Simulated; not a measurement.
# Pd7Pr4, r2SCAN: a self-consistent calculation at fixed positions

Program: an electronic-structure code (development build), plane waves with its own PAW datasets. The system is an isolated atom, molecule or cluster in a periodic box.

## Input

Lengths are in Å, energies in eV and positions fractional. Keys for the starting density, mixing and convergence are left out.

```yaml
crystal:
  lattice:
    - [14.95018, 0.0, 0.0]
    - [0.0, 15.19299, 0.0]
    - [0.0, 0.0, 15.011345]
  atoms:
    - { symbol: Pd, position: [0.370166046, 0.400684167, 0.415343322] }
    - { symbol: Pd, position: [0.464723456, 0.642121515, 0.407696401] }
    - { symbol: Pd, position: [0.360520765, 0.552654903, 0.64094822] }
    - { symbol: Pd, position: [0.627210896, 0.440519544, 0.410844989] }
    - { symbol: Pd, position: [0.521490824, 0.354759025, 0.624678435] }
    - { symbol: Pd, position: [0.627953233, 0.594132493, 0.622036468] }
    - { symbol: Pr, position: [0.487454283, 0.488948579, 0.35905178] }
    - { symbol: Pd, position: [0.493269823, 0.498137653, 0.530506671] }
    - { symbol: Pr, position: [0.376412528, 0.401714974, 0.584433165] }
    - { symbol: Pr, position: [0.481132581, 0.645240975, 0.575865219] }
    - { symbol: Pr, position: [0.639479235, 0.448633198, 0.573986261] }
kpoints:
  mp_grid: { grid: [1, 1, 1], shift: [0.0, 0.0, 0.0] }
magnetization:
  spin_polarized: false
scf:
  occupations: { method: gaussian, width: 0.0762 }
hamiltonian:
  pseudopotentials: { kind: paw }
  xc: r2scan
basis:
  ecutwfc: 500
```

## Result

- Free energy: -76674.6918 eV per cell, -6970.4265 eV per atom (its zero depends on the PAW datasets)
- Energy extrapolated to zero smearing: -76674.6084 eV per cell
- Valence electrons: 178
- k-points at the start of the run: 1
- Spin: not polarised

Electrons near each atom are the smooth valence density's integral over a sphere (radii in Å: Pd 1.40, Pr 1.40). The spheres may overlap, only waves up to 11 Å⁻¹ are summed, and the values aren't ionic charges.

| Atom | Electrons |
|---|---|
| Pd 1 | 17.53 |
| Pd 2 | 17.45 |
| Pd 3 | 17.51 |
| Pd 4 | 17.60 |
| Pd 5 | 17.66 |
| Pd 6 | 17.64 |
| Pr 7 | 11.08 |
| Pd 8 | 18.23 |
| Pr 9 | 11.04 |
| Pr 10 | 11.03 |
| Pr 11 | 11.17 |

Long-wave Fourier components of the smooth valence density, as its integral over the cell times exp(-iG·r), in electrons:

| h k l | d, Å | Re | Im |
|---|---|---|---|
| 0 1 0 | 15.193 | -144 | -3.66 |
| 0 0 1 | 15.011 | -140 | 21.5 |
| 1 0 0 | 14.950 | -142 | -4.84 |
| 0 1 1 | 10.678 | 111 | -12.4 |
| 0 1 -1 | 10.678 | 115 | 19.6 |
| 1 1 0 | 10.656 | 112 | 3.23 |
| 1 -1 0 | 10.656 | 115 | 1.96 |
| 1 0 1 | 10.593 | 110 | -11.8 |
| 1 0 -1 | 10.593 | 114 | 17.6 |
| 1 1 1 | 8.689 | -90.8 | 8.05 |
| 1 1 -1 | 8.689 | -84.8 | -10.0 |
| 1 -1 1 | 8.689 | -89.4 | 10.4 |
| 1 -1 -1 | 8.689 | -92.8 | -11.6 |
| 0 2 0 | 7.596 | 66.9 | 9.15 |

This state isn't known to be the ground state.
